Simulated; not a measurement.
# Ba2Cr2S3, PBEsol: a self-consistent calculation at fixed positions

Program: an electronic-structure code (development build), plane waves with its own PAW datasets. The cell is a crystal's, with a point defect. It was generated, and needn't be a real material.

## Input

Lengths are in Å, energies in eV and positions fractional. Keys for the starting density, mixing and convergence are left out.

```yaml
crystal:
  lattice:
    - [4.25106, 0.000625, -0.002467]
    - [0.000703, 4.793179, -0.001905]
    - [-0.005468, -0.003753, 9.406103]
  atoms:
    - { symbol: Ba, position: [0.234657, 0.740663, 0.317089] }
    - { symbol: Ba, position: [0.73305, 0.218285, 0.669317] }
    - { symbol: Cr, position: [0.760871, 0.252103, 0.088368] }
    - { symbol: Cr, position: [0.247991, 0.735903, 0.871302] }
    - { symbol: S, position: [0.800264, 0.780053, 0.061063] }
    - { symbol: S, position: [0.716539, 0.252414, 0.345636] }
    - { symbol: S, position: [0.259974, 0.689572, 0.672535] }
kpoints:
  mp_grid: { grid: [4, 4, 2], shift: [0.0, 0.0, 0.5] }
magnetization:
  spin_polarized: false
scf:
  occupations: { method: fermi_dirac }
  lower_state_search: "off"
hamiltonian:
  pseudopotentials: { kind: paw }
  xc: pbesol
basis:
  ecutwfc: 420
```

## Result

- Free energy: -21080.5807 eV per cell, -3011.5115 eV per atom (its zero depends on the PAW datasets)
- Energy extrapolated to zero smearing: -21080.3404 eV per cell
- Valence electrons: 66
- k-points at the start of the run: 16
- Spin: not polarised

Electrons near each atom are the smooth valence density's integral over a sphere (radii in Å: Ba 1.40, Cr 1.40, S 1.32). The spheres may overlap, only waves up to 11 Å⁻¹ are summed, and the values aren't ionic charges.

| Atom | Electrons |
|---|---|
| Ba 1 | 7.37 |
| Ba 2 | 7.38 |
| Cr 3 | 13.04 |
| Cr 4 | 13.53 |
| S 5 | 5.33 |
| S 6 | 5.31 |
| S 7 | 5.80 |

Long-wave Fourier components of the smooth valence density, as its integral over the cell times exp(-iG·r), in electrons:

| h k l | d, Å | Re | Im |
|---|---|---|---|
| 0 0 1 | 9.406 | 12.2 | 0.51 |
| 0 1 0 | 4.793 | -1.23 | 3.93 |
| 0 0 2 | 4.703 | -3.72 | -1.78 |
| 0 1 -1 | 4.272 | 9.67 | 3.72 |
| 0 1 1 | 4.269 | -9.16 | 1.79 |
| 1 0 0 | 4.251 | 0.99 | 3.63 |
| 1 0 -1 | 3.876 | -9.76 | 5.31 |
| 1 0 1 | 3.872 | 14.6 | 2.91 |
| 0 1 -2 | 3.358 | 18.7 | -2.79 |
| 0 1 2 | 3.356 | -17.1 | -5.11 |
| 1 1 0 | 3.181 | 29.7 | 4.84 |
| 1 -1 0 | 3.180 | -29.4 | 1.71 |
| 1 0 -2 | 3.155 | -19.9 | 8.68 |
| 1 0 2 | 3.152 | 22.3 | 6.89 |

This state isn't known to be the ground state.
